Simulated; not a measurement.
# Cs2Ho2Zn2In6, PBE: a self-consistent calculation at fixed positions

Program: an electronic-structure code (development build), plane waves with its own PAW datasets. The cell is a known structure type with other elements put in, then strained and with its atoms displaced. It was generated, and needn't be a real material.

## Input

Lengths are in Å, energies in eV and positions fractional. Keys for the starting density, mixing and convergence are left out.

```yaml
crystal:
  lattice:
    - [4.125481, -0.063166, -0.008209]
    - [2.183418, -7.859094, -0.102347]
    - [0.021726, -0.136098, -10.935794]
  atoms:
    - { symbol: Cs, position: [0.719584, 0.562985, 0.73527] }
    - { symbol: Cs, position: [0.262512, 0.505026, 0.252262] }
    - { symbol: Ho, position: [0.050407, 0.001746, 0.017874] }
    - { symbol: Ho, position: [0.013424, 0.987221, 0.487397] }
    - { symbol: Zn, position: [0.502279, 0.064131, 0.749294] }
    - { symbol: Zn, position: [0.559507, 0.914924, 0.253753] }
    - { symbol: In, position: [0.40144, 0.258659, 0.92152] }
    - { symbol: In, position: [0.62254, 0.734639, 0.429656] }
    - { symbol: In, position: [0.59825, 0.76501, 0.053373] }
    - { symbol: In, position: [0.427172, 0.22391, 0.551677] }
    - { symbol: In, position: [0.116613, 0.894906, 0.730218] }
    - { symbol: In, position: [0.949957, 0.098206, 0.236615] }
kpoints:
  mp_grid: { grid: [5, 3, 2], shift: [0.5, 0.5, 0.5] }
magnetization:
  spin_polarized: false
scf:
  occupations: { method: fermi_dirac }
  lower_state_search: "off"
hamiltonian:
  pseudopotentials: { kind: paw }
  xc: pbe
basis:
  ecutwfc: 420
```

## Result

- Free energy: -74194.5041 eV per cell, -6182.8753 eV per atom (its zero depends on the PAW datasets)
- Energy extrapolated to zero smearing: -74193.7935 eV per cell
- Valence electrons: 162
- k-points at the start of the run: 15
- Spin: not polarised

Electrons near each atom are the smooth valence density's integral over a sphere (radii in Å: Cs 1.40, Ho 1.40, Zn 1.40, In 1.40). The spheres may overlap, only waves up to 11 Å⁻¹ are summed, and the values aren't ionic charges.

| Atom | Electrons |
|---|---|
| Cs 1 | 6.73 |
| Cs 2 | 6.73 |
| Ho 3 | 19.24 |
| Ho 4 | 19.19 |
| Zn 5 | 11.60 |
| Zn 6 | 11.65 |
| In 7 | 11.50 |
| In 8 | 11.62 |
| In 9 | 11.63 |
| In 10 | 11.55 |
| In 11 | 11.71 |
| In 12 | 11.75 |

Long-wave Fourier components of the smooth valence density, as its integral over the cell times exp(-iG·r), in electrons:

| h k l | d, Å | Re | Im |
|---|---|---|---|
| 0 0 1 | 10.933 | -2.09 | -3.50 |
| 0 1 0 | 7.823 | 64.8 | 6.26 |
| 0 1 1 | 6.438 | 11.3 | -4.69 |
| 0 1 -1 | 6.288 | -11.7 | -0.08 |
| 0 0 2 | 5.467 | 10.6 | -2.12 |
| 0 1 2 | 4.534 | 11.8 | -7.79 |
| 0 1 -2 | 4.429 | 9.15 | 4.47 |
| 1 1 0 | 4.018 | 8.28 | -5.17 |
| 1 0 0 | 3.958 | -3.22 | -3.74 |
| 0 2 0 | 3.912 | 19.7 | -1.54 |
| 1 1 1 | 3.784 | -11.1 | -7.87 |
| 1 1 -1 | 3.760 | 9.74 | -2.21 |
| 1 0 -1 | 3.725 | -11.3 | 2.13 |
| 1 0 1 | 3.718 | 10.4 | -11.2 |

This state isn't known to be the ground state.
